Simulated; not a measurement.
# CoCl2, r2SCAN0: a self-consistent calculation at fixed positions

Program: an electronic-structure code (development build), plane waves with its own PAW datasets. The cell matches entry 9014719 of the Crystallography Open Database, at 0.981 times its volume per atom.

## Input

Lengths are in Å, energies in eV and positions fractional. Keys for the starting density, mixing and convergence are left out.

```yaml
crystal:
  lattice:
    - [1.76496231, 1.01899873, 5.74874999]
    - [-1.76496231, 1.01899873, 5.74874999]
    - [0.0, -2.03800739, 5.74874999]
  atoms:
    - { symbol: Co, position: [0.0, 0.0, 0.0], spin: 3.0 }
    - { symbol: Cl, position: [0.58913, 0.58914, 0.58913], spin: 0.0 }
    - { symbol: Cl, position: [0.41087, 0.41086, 0.41087], spin: 0.0 }
kpoints:
  mp_grid: { grid: [4, 4, 4], shift: [0, 0, 0] }
magnetization:
  spin_polarized: true
scf:
  occupations: { method: fermi_dirac, width: 0.046 }
hamiltonian:
  pseudopotentials: { kind: paw }
  xc: r2scan0
basis:
  ecutwfc: 500
```

## Result

The hybrid ran on the mesh above. Its free energy and density were then corrected to a 6×6×6 mesh, by adding the change that an r2SCAN run showed between the two meshes.

- Free energy: -7299.9639 eV per cell, -2433.3213 eV per atom (its zero depends on the PAW datasets)
- Valence electrons: 31
- k-points at the start of the run: 13
- Spin: collinear
- Total spin moment of the cell: about 3.0 μB

Electrons near each atom are the smooth valence density's integral over a sphere (radii in Å: Co 1.39, Cl 1.28). The spheres may overlap, only waves up to 11 Å⁻¹ are summed, and the values aren't ionic charges. The spin moments are the program's own, from other spheres that don't overlap.

| Atom | Electrons | Spin moment, μB |
|---|---|---|
| Co 1 | 16.11 | 2.72 |
| Cl 2 | 6.32 | 0.10 |
| Cl 3 | 6.32 | 0.10 |

Long-wave Fourier components of the smooth valence density, as its integral over the cell times exp(-iG·r), in electrons:

| h k l | d, Å | Re | Im |
|---|---|---|---|
| 1 1 1 | 5.749 | 16.5 | 0.00 |
| 0 1 0 | 3.010 | 6.43 | 0.00 |
| 1 0 0 | 3.010 | 6.43 | 0.00 |
| 0 0 1 | 3.010 | 6.43 | 0.00 |
| 0 1 1 | 2.881 | 15.0 | 0.00 |
| 1 1 0 | 2.881 | 15.0 | 0.00 |
| 1 0 1 | 2.881 | 15.0 | 0.00 |
| 2 2 2 | 2.874 | 5.81 | 0.00 |
| 1 2 1 | 2.494 | 8.01 | 0.00 |
| 2 1 1 | 2.494 | 8.01 | 0.00 |
| 1 1 2 | 2.494 | 8.01 | 0.00 |
| 1 2 2 | 2.288 | 14.6 | 0.00 |
| 2 2 1 | 2.288 | 14.6 | 0.00 |
| 2 1 2 | 2.288 | 14.6 | 0.00 |

This state isn't known to be the ground state.
